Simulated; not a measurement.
# Ag4Lu, PBE: a self-consistent calculation at fixed positions

Program: an electronic-structure code (development build), plane waves with its own PAW datasets. The cell is a crystal's, with a point defect. It was generated, and needn't be a real material.

## Input

Lengths are in Å, energies in eV and positions fractional. Keys for the starting density, mixing and convergence are left out.

```yaml
crystal:
  lattice:
    - [0.030628, 0.007167, 4.147057]
    - [3.355723, -3.272243, 2.092345]
    - [3.47581, 3.422959, -2.043217]
  atoms:
    - { symbol: Ag, position: [0.426053, 0.814619, 0.609727] }
    - { symbol: Ag, position: [0.151206, 0.388958, 0.763012] }
    - { symbol: Lu, position: [0.598046, 0.20574, 0.351062] }
    - { symbol: Ag, position: [0.811257, 0.691196, 0.168454] }
    - { symbol: Ag, position: [0.967684, 0.00333, 0.962922] }
kpoints:
  mp_grid: { grid: [5, 4, 4], shift: [0.5, 0.5, 0.0] }
magnetization:
  spin_polarized: false
scf:
  occupations: { method: cold, width: 0.0182 }
  lower_state_search: "off"
hamiltonian:
  pseudopotentials: { kind: paw }
  xc: pbe
basis:
  ecutwfc: 420
```

## Result

- Free energy: -45094.7129 eV per cell, -9018.9426 eV per atom (its zero depends on the PAW datasets)
- Energy extrapolated to zero smearing: -45094.7128 eV per cell
- Valence electrons: 101
- k-points at the start of the run: 40
- Spin: not polarised

Electrons near each atom are the smooth valence density's integral over a sphere (radii in Å: Ag 1.40, Lu 1.40). The spheres may overlap, only waves up to 11 Å⁻¹ are summed, and the values aren't ionic charges.

| Atom | Electrons |
|---|---|
| Ag 1 | 18.15 |
| Ag 2 | 18.12 |
| Lu 3 | 22.91 |
| Ag 4 | 18.25 |
| Ag 5 | 18.24 |

Long-wave Fourier components of the smooth valence density, as its integral over the cell times exp(-iG·r), in electrons:

| h k l | d, Å | Re | Im |
|---|---|---|---|
| 0 0 1 | 4.891 | -0.10 | -1.04 |
| 0 1 0 | 4.678 | 9.99 | -1.20 |
| 1 1 0 | 3.567 | -6.84 | 9.88 |
| 1 0 0 | 3.530 | -0.59 | 8.92 |
| 1 0 -1 | 3.522 | 0.59 | -4.32 |
| 1 1 -1 | 3.521 | -18.0 | 5.82 |
| 0 1 1 | 3.413 | 0.73 | 2.33 |
| 0 1 -1 | 3.349 | 5.05 | 9.55 |
| 1 1 1 | 2.499 | 16.2 | -0.23 |
| 1 0 1 | 2.474 | 54.1 | 13.7 |
| 1 0 -2 | 2.464 | 7.11 | 1.99 |
| 1 1 -2 | 2.452 | 48.6 | -23.4 |
| 0 0 2 | 2.445 | -8.89 | 1.41 |
| 1 2 0 | 2.437 | 48.2 | -8.10 |

This state isn't known to be the ground state.
